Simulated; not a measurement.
# F10Sb2, PBE: a self-consistent calculation at fixed positions

Program: an electronic-structure code (development build), plane waves with its own PAW datasets. The cell is a slab in vacuum. It was generated, and needn't be a real material.

## Input

Lengths are in Å, energies in eV and positions fractional. Keys for the starting density, mixing and convergence are left out.

```yaml
crystal:
  lattice:
    - [5.838684, 0.0, 0.0]
    - [3.163178, 8.187771, 0.0]
    - [0.0, 0.0, 20.43995704]
  atoms:
    - { symbol: F, position: [0.508357, 0.223674, 0.52331367] }
    - { symbol: F, position: [0.797543, 0.663974, 0.48987783] }
    - { symbol: F, position: [0.352273, 0.552252, 0.41585215] }
    - { symbol: F, position: [0.946428, 0.343392, 0.58414785] }
    - { symbol: F, position: [0.231026, 0.324995, 0.43539314] }
    - { symbol: F, position: [0.433987, 0.878903, 0.47145213] }
    - { symbol: F, position: [0.366781, 0.494684, 0.53308235] }
    - { symbol: F, position: [0.930999, 0.875436, 0.46419151] }
    - { symbol: F, position: [0.722125, 0.312798, 0.43565848] }
    - { symbol: F, position: [0.075819, 0.06762, 0.57239151] }
    - { symbol: Sb, position: [0.454797, 0.374831, 0.47081543] }
    - { symbol: Sb, position: [0.709123, 0.819598, 0.43787029] }
kpoints:
  mp_grid: { grid: [4, 3, 1], shift: [0.0, 0.0, 0.0] }
magnetization:
  spin_polarized: false
scf:
  occupations: { method: fermi_dirac }
  lower_state_search: "off"
hamiltonian:
  pseudopotentials: { kind: paw }
  xc: pbe
efield:
  axis: 3
  dipole_correction: true
basis:
  ecutwfc: 420
```

## Result

- Free energy: -21034.4203 eV per cell, -1752.8684 eV per atom (its zero depends on the PAW datasets)
- Energy extrapolated to zero smearing: -21034.2417 eV per cell
- Valence electrons: 100
- k-points at the start of the run: 7
- Spin: not polarised

Electrons near each atom are the smooth valence density's integral over a sphere (radii in Å: F 0.96, Sb 1.40). The spheres may overlap, only waves up to 11 Å⁻¹ are summed, and the values aren't ionic charges.

| Atom | Electrons |
|---|---|
| F 1 | 6.95 |
| F 2 | 6.92 |
| F 3 | 6.79 |
| F 4 | 6.33 |
| F 5 | 6.90 |
| F 6 | 6.90 |
| F 7 | 6.97 |
| F 8 | 6.93 |
| F 9 | 6.95 |
| F 10 | 6.32 |
| Sb 11 | 17.51 |
| Sb 12 | 15.97 |

Long-wave Fourier components of the smooth valence density, as the integral over the cell of the density times exp(-iG·r), in electrons:

| h k l | d, Å | Re | Im |
|---|---|---|---|
| 0 0 1 | 20.440 | -93.4 | -11.3 |
| 0 0 2 | 10.220 | 75.6 | 20.7 |
| 0 1 0 | 8.188 | -13.0 | -7.59 |
| 0 1 1 | 7.601 | 18.5 | 9.65 |
| 0 1 -1 | 7.601 | 5.42 | 3.70 |
| 0 0 3 | 6.813 | -50.7 | -26.8 |
| 0 1 2 | 6.390 | -20.6 | -9.12 |
| 0 1 -2 | 6.390 | 2.22 | 0.78 |
| 1 1 0 | 5.550 | -1.13 | 15.8 |
| 1 0 0 | 5.446 | -15.9 | 3.81 |
| 1 1 1 | 5.356 | 9.82 | -13.2 |
| 1 1 -1 | 5.356 | -7.17 | -18.6 |
| 1 0 1 | 5.263 | 18.8 | 4.95 |
| 1 0 -1 | 5.263 | 13.2 | -12.4 |

This state isn't known to be the ground state.
